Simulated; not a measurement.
# Cr6Ga2, r2SCAN: a self-consistent calculation at fixed positions

Program: an electronic-structure code (development build), plane waves with its own PAW datasets. The cell is strained, with displaced atoms. It was generated, and needn't be a real material.

## Input

Lengths are in Å, energies in eV and positions fractional. Keys for the starting density, mixing and convergence are left out.

```yaml
crystal:
  lattice:
    - [4.785468, 0.075183, -0.007499]
    - [0.075183, 4.830113, -0.056198]
    - [-0.007499, -0.056198, 4.69267]
  atoms:
    - { symbol: Cr, position: [0.240686, 0.985207, 0.518515] }
    - { symbol: Cr, position: [0.473531, 0.75247, 0.036265] }
    - { symbol: Cr, position: [0.751189, 0.038989, 0.437357] }
    - { symbol: Cr, position: [0.505488, 0.279513, 0.975355] }
    - { symbol: Cr, position: [0.000176, 0.521401, 0.740198] }
    - { symbol: Cr, position: [0.016564, 0.519318, 0.237074] }
    - { symbol: Ga, position: [0.013174, 0.99433, 0.980561] }
    - { symbol: Ga, position: [0.530982, 0.508809, 0.453305] }
kpoints:
  mp_grid: { grid: [4, 4, 4], shift: [0.0, 0.5, 0.0] }
magnetization:
  spin_polarized: false
scf:
  occupations: { method: fermi_dirac }
  lower_state_search: "off"
hamiltonian:
  pseudopotentials: { kind: paw }
  xc: r2scan
basis:
  ecutwfc: 500
```

## Result

- Free energy: -27873.1900 eV per cell, -3484.1488 eV per atom (its zero depends on the PAW datasets)
- Energy extrapolated to zero smearing: -27873.0675 eV per cell
- Valence electrons: 110
- k-points at the start of the run: 32
- Spin: not polarised

Electrons near each atom are the smooth valence density's integral over a sphere (radii in Å: Cr 1.40, Ga 1.40). The spheres may overlap, only waves up to 11 Å⁻¹ are summed, and the values aren't ionic charges.

| Atom | Electrons |
|---|---|
| Cr 1 | 13.51 |
| Cr 2 | 13.66 |
| Cr 3 | 13.54 |
| Cr 4 | 13.52 |
| Cr 5 | 13.54 |
| Cr 6 | 13.65 |
| Ga 7 | 12.53 |
| Ga 8 | 12.60 |

Long-wave Fourier components of the smooth valence density, as its integral over the cell times exp(-iG·r), in electrons:

| h k l | d, Å | Re | Im |
|---|---|---|---|
| 0 1 0 | 4.827 | -2.22 | 2.47 |
| 1 0 0 | 4.784 | 1.06 | -1.54 |
| 0 0 1 | 4.692 | 1.16 | -5.83 |
| 1 1 0 | 3.452 | 7.11 | 0.46 |
| 0 1 -1 | 3.405 | -4.90 | 0.16 |
| 1 0 -1 | 3.354 | -5.72 | -8.06 |
| 1 -1 0 | 3.346 | -3.91 | -4.34 |
| 1 0 1 | 3.345 | 2.77 | 1.47 |
| 0 1 1 | 3.326 | 0.70 | 2.28 |
| 1 1 -1 | 2.806 | -0.98 | 4.83 |
| 1 1 1 | 2.756 | 1.45 | 0.29 |
| 1 -1 1 | 2.743 | 10.6 | 0.86 |
| 1 -1 -1 | 2.706 | -6.21 | 0.91 |
| 0 2 0 | 2.414 | 30.7 | -3.48 |

This state isn't known to be the ground state.
